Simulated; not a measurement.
# Ce2, PBE: a self-consistent calculation at fixed positions

Program: an electronic-structure code (development build), plane waves with its own PAW datasets. The cell is strained, with displaced atoms. It was generated, and needn't be a real material.

## Input

Lengths are in Å, energies in eV and positions fractional. Keys for the starting density, mixing and convergence are left out.

```yaml
crystal:
  lattice:
    - [1.5997685, 3.02935163, 0.00034221]
    - [1.56268123, -3.01024925, 0.02284356]
    - [-0.0393124, 0.01965075, -5.30177265]
  atoms:
    - { symbol: Ce, position: [0.1082957, 0.89820539, 0.75677643] }
    - { symbol: Ce, position: [0.89180059, 0.11595218, 0.24673375] }
kpoints:
  mp_grid: { grid: [6, 6, 4], shift: [0.0, 0.5, 0.0] }
magnetization:
  spin_polarized: false
scf:
  occupations: { method: fermi_dirac, width: 0.0566 }
  lower_state_search: "off"
hamiltonian:
  pseudopotentials: { kind: paw }
  xc: pbe
basis:
  ecutwfc: 420
```

## Result

- Free energy: -13151.1108 eV per cell, -6575.5554 eV per atom (its zero depends on the PAW datasets)
- Energy extrapolated to zero smearing: -13151.0787 eV per cell
- Valence electrons: 24
- k-points at the start of the run: 72
- Spin: not polarised

Electrons near each atom are the smooth valence density's integral over a sphere (radii in Å: Ce 1.40). The spheres may overlap, only waves up to 11 Å⁻¹ are summed, and the values aren't ionic charges.

| Atom | Electrons |
|---|---|
| Ce 1 | 9.69 |
| Ce 2 | 9.69 |

Long-wave Fourier components of the smooth valence density, as its integral over the cell times exp(-iG·r), in electrons:

| h k l | d, Å | Re | Im |
|---|---|---|---|
| 0 0 1 | 5.301 | 0.56 | -0.01 |
| 1 -1 0 | 3.020 | 1.94 | 0.09 |
| 1 0 0 | 2.816 | 6.34 | 0.00 |
| 0 1 0 | 2.787 | 6.20 | -0.28 |
| 0 0 2 | 2.651 | -7.02 | 0.15 |
| 1 -1 1 | 2.632 | 6.84 | 0.23 |
| 1 -1 -1 | 2.615 | -6.62 | -0.37 |
| 1 0 -1 | 2.497 | -3.68 | -0.04 |
| 0 1 -1 | 2.484 | 3.99 | -0.13 |
| 1 0 1 | 2.477 | 3.95 | -0.04 |
| 0 1 1 | 2.450 | -3.53 | 0.20 |
| 1 -1 2 | 2.000 | -0.39 | -0.01 |
| 1 -1 -2 | 1.985 | -0.71 | -0.05 |
| 1 0 -2 | 1.939 | -2.06 | -0.04 |

This state isn't known to be the ground state.
